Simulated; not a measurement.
# Co2O4H2, PBEsol: a self-consistent calculation at fixed positions

Program: an electronic-structure code (development build), plane waves with its own PAW datasets. The cell matches entry 9009884 of the Crystallography Open Database, at 1.026 times its volume per atom.

## Input

Lengths are in Å, energies in eV and positions fractional. Keys for the starting density, mixing and convergence are left out.

```yaml
crystal:
  lattice:
    - [0.0, 1.66028787, 8.84265031]
    - [-1.43785638, -0.83015402, 8.84265031]
    - [1.43785638, -0.83015402, 8.84265031]
  atoms:
    - { symbol: Co, position: [0.0, 0.0, 0.0] }
    - { symbol: Co, position: [0.5, 0.5, 0.5] }
    - { symbol: O, position: [0.20255, 0.20255, 0.20255] }
    - { symbol: O, position: [0.70255, 0.70255, 0.70255] }
    - { symbol: O, position: [0.29745, 0.29745, 0.29745] }
    - { symbol: O, position: [0.79745, 0.79745, 0.79745] }
    - { symbol: H, position: [0.25, 0.25, 0.25] }
    - { symbol: H, position: [0.75, 0.75, 0.75] }
kpoints:
  mp_grid: { grid: [7, 7, 7], shift: [0.5, 0.5, 0.5] }
magnetization:
  spin_polarized: false
scf:
  occupations: { method: fermi_dirac, width: 0.1171 }
hamiltonian:
  pseudopotentials: { kind: paw }
  xc: pbesol
basis:
  ecutwfc: 420
```

## Result

- Free energy: -12459.3042 eV per cell, -1557.4130 eV per atom (its zero depends on the PAW datasets)
- Energy extrapolated to zero smearing: -12459.2949 eV per cell
- Valence electrons: 60
- k-points at the start of the run: 44
- Spin: not polarised

Electrons near each atom are the smooth valence density's integral over a sphere (radii in Å: Co 1.39, O 0.95, H 0.66). The spheres may overlap, only waves up to 11 Å⁻¹ are summed, and the values aren't ionic charges.

| Atom | Electrons |
|---|---|
| Co 1 | 17.87 |
| Co 2 | 17.87 |
| O 3 | 5.73 |
| O 4 | 5.73 |
| O 5 | 5.73 |
| O 6 | 5.73 |
| H 7 | 0.72 |
| H 8 | 0.72 |

Long-wave Fourier components of the smooth valence density, as its integral over the cell times exp(-iG·r), in electrons:

| h k l | d, Å | Re | Im |
|---|---|---|---|
| 2 2 2 | 4.421 | 32.0 | 0.00 |
| 1 0 1 | 2.448 | 8.97 | 0.00 |
| 1 1 0 | 2.448 | 8.97 | 0.00 |
| 0 1 1 | 2.448 | 8.97 | 0.00 |
| 1 1 2 | 2.332 | 27.6 | 0.00 |
| 1 2 1 | 2.332 | 27.6 | 0.00 |
| 2 1 1 | 2.332 | 27.6 | 0.00 |
| 4 4 4 | 2.211 | 9.04 | 0.00 |
| 2 3 3 | 1.991 | 11.1 | 0.00 |
| 3 2 3 | 1.991 | 11.1 | 0.00 |
| 3 3 2 | 1.991 | 11.1 | 0.00 |
| 3 3 4 | 1.816 | 27.1 | 0.00 |
| 3 4 3 | 1.816 | 27.1 | 0.00 |
| 4 3 3 | 1.816 | 27.1 | 0.00 |

This state isn't known to be the ground state.
